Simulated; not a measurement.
# Mg4Zn8, r2SCAN: a self-consistent calculation at fixed positions

Program: an electronic-structure code (development build), plane waves with its own PAW datasets. The cell matches entry 5910078 of the Crystallography Open Database, at 1.033 times its volume per atom.

## Input

Lengths are in Å, energies in eV and positions fractional. Keys for the starting density, mixing and convergence are left out.

```yaml
crystal:
  lattice:
    - [2.603224, 4.508915, 0.0]
    - [-2.603224, 4.508915, 0.0]
    - [0.0, 0.0, 8.572947]
  atoms:
    - { symbol: Mg, position: [0.33333, 0.33334, 0.06681] }
    - { symbol: Mg, position: [0.66667, 0.66666, 0.56681] }
    - { symbol: Mg, position: [0.33333, 0.33334, 0.43319] }
    - { symbol: Mg, position: [0.66667, 0.66666, 0.93319] }
    - { symbol: Zn, position: [0.0, 0.0, 0.0] }
    - { symbol: Zn, position: [0.0, 0.0, 0.5] }
    - { symbol: Zn, position: [0.33977, 0.83011, 0.25] }
    - { symbol: Zn, position: [0.16988, 0.16989, 0.75] }
    - { symbol: Zn, position: [0.83012, 0.33976, 0.25] }
    - { symbol: Zn, position: [0.66023, 0.16989, 0.75] }
    - { symbol: Zn, position: [0.83012, 0.83011, 0.25] }
    - { symbol: Zn, position: [0.16988, 0.66024, 0.75] }
kpoints:
  mp_grid: { grid: [4, 4, 2], shift: [0.0, 0.0, 0.5] }
magnetization:
  spin_polarized: false
scf:
  occupations: { method: fermi_dirac }
  lower_state_search: "off"
hamiltonian:
  pseudopotentials: { kind: paw }
  xc: r2scan
basis:
  ecutwfc: 500
```

## Result

- Free energy: -34312.8769 eV per cell, -2859.4064 eV per atom (its zero depends on the PAW datasets)
- Energy extrapolated to zero smearing: -34312.8180 eV per cell
- Valence electrons: 136
- k-points at the start of the run: 4
- Spin: not polarised

Electrons near each atom are the smooth valence density's integral over a sphere (radii in Å: Mg 1.40, Zn 1.40). The spheres may overlap, only waves up to 11 Å⁻¹ are summed, and the values aren't ionic charges.

| Atom | Electrons |
|---|---|
| Mg 1 | 8.89 |
| Mg 2 | 8.89 |
| Mg 3 | 8.89 |
| Mg 4 | 8.89 |
| Zn 5 | 11.40 |
| Zn 6 | 11.40 |
| Zn 7 | 11.39 |
| Zn 8 | 11.39 |
| Zn 9 | 11.39 |
| Zn 10 | 11.39 |
| Zn 11 | 11.39 |
| Zn 12 | 11.39 |

Long-wave Fourier components of the smooth valence density, as its integral over the cell times exp(-iG·r), in electrons:

| h k l | d, Å | Re | Im |
|---|---|---|---|
| 0 1 0 | 4.509 | 12.3 | 0.00 |
| 1 0 0 | 4.509 | 12.3 | 0.00 |
| 1 1 0 | 4.509 | 12.3 | 0.00 |
| 0 0 2 | 4.287 | -18.0 | 0.00 |
| 0 1 1 | 3.991 | 6.32 | 0.00 |
| 0 1 -1 | 3.991 | -6.32 | 0.00 |
| 1 0 1 | 3.991 | 6.32 | 0.00 |
| 1 0 -1 | 3.991 | -6.32 | 0.00 |
| 1 1 1 | 3.991 | -6.32 | 0.00 |
| 1 1 -1 | 3.991 | 6.32 | 0.00 |
| 0 1 2 | 3.107 | 0.30 | 0.00 |
| 0 1 -2 | 3.107 | 0.30 | 0.00 |
| 1 0 2 | 3.107 | 0.30 | 0.00 |
| 1 0 -2 | 3.107 | 0.30 | 0.00 |

This state isn't known to be the ground state.
